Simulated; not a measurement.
# F8W2Ru2, a composed functional: a self-consistent calculation at fixed positions

Program: an electronic-structure code (development build), plane waves with its own PAW datasets. The cell is a slab in vacuum. It was generated, and needn't be a real material.

## Input

Lengths are in Å, energies in eV and positions fractional. Keys for the starting density, mixing and convergence are left out.

```yaml
crystal:
  lattice:
    - [5.418098, 0.0, 0.0]
    - [-0.114817, -5.934611, 0.0]
    - [0.0, 0.0, 15.478465]
  atoms:
    - { symbol: F, position: [0.388528, 0.361487, 0.057118] }
    - { symbol: F, position: [0.103046, 0.399176, 0.217144] }
    - { symbol: F, position: [0.6618, 0.562206, 0.227433] }
    - { symbol: F, position: [0.894444, 0.632273, 0.049621] }
    - { symbol: W, position: [0.245568, 0.135494, 0.300341] }
    - { symbol: W, position: [0.802569, 0.779235, 0.274284] }
    - { symbol: F, position: [0.966745, 0.133597, 0.04231] }
    - { symbol: F, position: [0.579586, 0.062493, 0.216614] }
    - { symbol: F, position: [0.084487, 0.883032, 0.223659] }
    - { symbol: F, position: [0.468617, 0.912144, 0.038745] }
    - { symbol: Ru, position: [0.242272, 0.641173, 0.118521] }
    - { symbol: Ru, position: [0.751542, 0.308783, 0.118749] }
kpoints:
  mp_grid: { grid: [4, 3, 1], shift: [0.0, 0.5, 0.0] }
magnetization:
  spin_polarized: false
scf:
  occupations: { method: fermi_dirac }
  lower_state_search: "off"
hamiltonian:
  pseudopotentials: { kind: paw }
  xc:
    exchange: { pbe: { weight: 1.0, kappa: 1.018, mu: 0.1576 } }
    correlation: { pbe: { weight: 1.0, beta: 0.0607 } }
basis:
  ecutwfc: 420
```

## Result

- Free energy: -38678.1614 eV per cell, -3223.1801 eV per atom (its zero depends on the PAW datasets)
- Energy extrapolated to zero smearing: -38677.8420 eV per cell
- Valence electrons: 116
- k-points at the start of the run: 7
- Spin: not polarised

Electrons near each atom are the smooth valence density's integral over a sphere (radii in Å: F 0.96, W 1.40, Ru 1.40). The spheres may overlap, only waves up to 11 Å⁻¹ are summed, and the values aren't ionic charges.

| Atom | Electrons |
|---|---|
| F 1 | 6.58 |
| F 2 | 6.65 |
| F 3 | 6.93 |
| F 4 | 6.55 |
| W 5 | 11.99 |
| W 6 | 13.34 |
| F 7 | 6.58 |
| F 8 | 6.64 |
| F 9 | 6.82 |
| F 10 | 6.51 |
| Ru 11 | 14.60 |
| Ru 12 | 14.65 |

Long-wave Fourier components of the smooth valence density, as its integral over the cell times exp(-iG·r), in electrons:

| h k l | d, Å | Re | Im |
|---|---|---|---|
| 0 0 1 | 15.479 | 48.4 | -82.5 |
| 0 0 2 | 7.739 | -21.8 | -42.3 |
| 0 1 0 | 5.935 | -2.69 | -0.53 |
| 0 1 1 | 5.541 | -9.46 | -1.70 |
| 0 1 -1 | 5.541 | -11.9 | -2.96 |
| 1 0 0 | 5.417 | 6.51 | 0.76 |
| 0 0 3 | 5.160 | 0.67 | -2.64 |
| 1 0 1 | 5.113 | 1.38 | -4.14 |
| 1 0 -1 | 5.113 | -0.77 | 7.64 |
| 0 1 2 | 4.709 | -8.16 | 12.4 |
| 0 1 -2 | 4.709 | -3.56 | -22.4 |
| 1 0 2 | 4.438 | -1.73 | -2.19 |
| 1 0 -2 | 4.438 | -7.37 | -2.14 |
| 1 -1 0 | 4.040 | -2.26 | -6.94 |

This state isn't known to be the ground state.
